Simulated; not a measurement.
# SeAs2O6, a composed functional: a self-consistent calculation at fixed positions

Program: an electronic-structure code (development build), plane waves with its own PAW datasets. The cell is a known structure type with other elements put in, then strained and with its atoms displaced. It was generated, and needn't be a real material.

## Input

Lengths are in Å, energies in eV and positions fractional. Keys for the starting density, mixing and convergence are left out.

```yaml
crystal:
  lattice:
    - [4.796008, 0.02655, -0.065339]
    - [-2.375011, 4.249417, -0.020877]
    - [-0.067159, -0.063552, 4.910899]
  atoms:
    - { symbol: Se, position: [0.013764, 0.04535, 0.972382] }
    - { symbol: As, position: [0.333176, 0.676016, 0.496981] }
    - { symbol: As, position: [0.638739, 0.297827, 0.496201] }
    - { symbol: O, position: [0.389418, 0.002004, 0.297835] }
    - { symbol: O, position: [0.982965, 0.415679, 0.288715] }
    - { symbol: O, position: [0.607813, 0.56129, 0.288722] }
    - { symbol: O, position: [0.9901, 0.66064, 0.663133] }
    - { symbol: O, position: [0.625372, 0.005717, 0.725223] }
    - { symbol: O, position: [0.421857, 0.417491, 0.613153] }
kpoints:
  mp_grid: { grid: [4, 4, 4], shift: [0.0, 0.0, 0.0] }
magnetization:
  spin_polarized: false
scf:
  occupations: { method: fermi_dirac }
  lower_state_search: "off"
hamiltonian:
  pseudopotentials: { kind: paw }
  xc: { exchange: { rpw86: 0.28, rpbe: 0.72 }, correlation: lyp }
basis:
  ecutwfc: 420
```

## Result

- Free energy: -18630.5404 eV per cell, -2070.0600 eV per atom (its zero depends on the PAW datasets)
- Energy extrapolated to zero smearing: -18630.4766 eV per cell
- Valence electrons: 82
- k-points at the start of the run: 36
- Spin: not polarised

Electrons near each atom are the smooth valence density's integral over a sphere (radii in Å: Se 1.40, As 1.40, O 0.95). The spheres may overlap, only waves up to 11 Å⁻¹ are summed, and the values aren't ionic charges.

| Atom | Electrons |
|---|---|
| Se 1 | 14.57 |
| As 2 | 16.78 |
| As 3 | 18.25 |
| O 4 | 5.98 |
| O 5 | 5.81 |
| O 6 | 5.87 |
| O 7 | 5.76 |
| O 8 | 5.80 |
| O 9 | 6.32 |

Long-wave Fourier components of the smooth valence density, as its integral over the cell times exp(-iG·r), in electrons:

| h k l | d, Å | Re | Im |
|---|---|---|---|
| 0 0 1 | 4.908 | -23.2 | -0.53 |
| 0 1 0 | 4.261 | -2.79 | -3.34 |
| 1 0 0 | 4.197 | -6.49 | -0.22 |
| 1 -1 0 | 4.160 | -4.83 | -1.55 |
| 0 1 -1 | 3.259 | 24.3 | -8.06 |
| 1 0 -1 | 3.249 | 26.0 | -1.56 |
| 1 -1 -1 | 3.191 | 23.3 | 1.67 |
| 0 1 1 | 3.178 | 20.5 | 2.84 |
| 1 -1 1 | 3.156 | 18.6 | 7.72 |
| 1 0 1 | 3.135 | 23.1 | 3.79 |
| 1 1 0 | 2.455 | 17.9 | 0.62 |
| 0 0 2 | 2.454 | 11.3 | 1.35 |
| 1 -2 0 | 2.433 | 12.2 | 4.94 |
| 2 -1 0 | 2.397 | 15.9 | 1.73 |

This state isn't known to be the ground state.
